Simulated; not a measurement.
# I6C2H2, r2SCAN: a self-consistent calculation at fixed positions

Program: an electronic-structure code (development build), plane waves with its own PAW datasets. The cell matches entry 5900001 of the Crystallography Open Database, at 0.980 times its volume per atom.

## Input

Lengths are in Å, energies in eV and positions fractional. Keys for the starting density, mixing and convergence are left out.

```yaml
crystal:
  lattice:
    - [6.78366152, 0.0, 0.0]
    - [-3.39183076, 5.87481973, 0.0]
    - [0.0, 0.0, 7.47891234]
  atoms:
    - { symbol: I, position: [0.356, 0.044, 0.0] }
    - { symbol: I, position: [0.312, 0.356, 0.5] }
    - { symbol: I, position: [0.956, 0.312, 0.0] }
    - { symbol: I, position: [0.644, 0.956, 0.5] }
    - { symbol: I, position: [0.688, 0.644, 0.0] }
    - { symbol: I, position: [0.044, 0.688, 0.5] }
    - { symbol: C, position: [0.66667, 0.33333, 0.096] }
    - { symbol: C, position: [0.33334, 0.66667, 0.596] }
    - { symbol: H, position: [0.66667, 0.33333, 0.239] }
    - { symbol: H, position: [0.33334, 0.66667, 0.739] }
kpoints:
  mp_grid: { grid: [3, 3, 3], shift: [0.0, 0.0, 0.5] }
magnetization:
  spin_polarized: false
scf:
  occupations: { method: fermi_dirac }
  lower_state_search: "off"
hamiltonian:
  pseudopotentials: { kind: paw }
  xc: r2scan
basis:
  ecutwfc: 500
```

## Result

- Free energy: -45700.3034 eV per cell, -4570.0303 eV per atom (its zero depends on the PAW datasets)
- Energy extrapolated to zero smearing: -45700.3034 eV per cell
- Valence electrons: 112
- k-points at the start of the run: 6
- Spin: not polarised

Electrons near each atom are the smooth valence density's integral over a sphere (radii in Å: I 1.40, C 1.06, H 0.66). The spheres may overlap, only waves up to 11 Å⁻¹ are summed, and the values aren't ionic charges.

| Atom | Electrons |
|---|---|
| I 1 | 15.10 |
| I 2 | 15.10 |
| I 3 | 15.10 |
| I 4 | 15.10 |
| I 5 | 15.10 |
| I 6 | 15.10 |
| C 7 | 3.92 |
| C 8 | 3.92 |
| H 9 | 0.90 |
| H 10 | 0.90 |

Long-wave Fourier components of the smooth valence density, as its integral over the cell times exp(-iG·r), in electrons:

| h k l | d, Å | Re | Im |
|---|---|---|---|
| 0 1 0 | 5.875 | -5.25 | 0.00 |
| 1 0 0 | 5.875 | -5.25 | 0.00 |
| 1 -1 0 | 5.875 | -5.25 | 0.00 |
| 0 1 1 | 4.620 | -4.23 | -15.4 |
| 0 1 -1 | 4.620 | 4.23 | -15.4 |
| 1 0 1 | 4.620 | 4.23 | 15.4 |
| 1 0 -1 | 4.620 | -4.23 | 15.4 |
| 1 -1 1 | 4.620 | -4.23 | -15.4 |
| 1 -1 -1 | 4.620 | 4.23 | -15.4 |
| 0 0 2 | 3.740 | 71.3 | -5.60 |
| 1 1 0 | 3.392 | -25.1 | 0.00 |
| 1 -2 0 | 3.392 | -25.1 | 0.00 |
| 2 -1 0 | 3.392 | -25.1 | 0.00 |
| 0 1 2 | 3.155 | -0.96 | 2.19 |

This state isn't known to be the ground state.
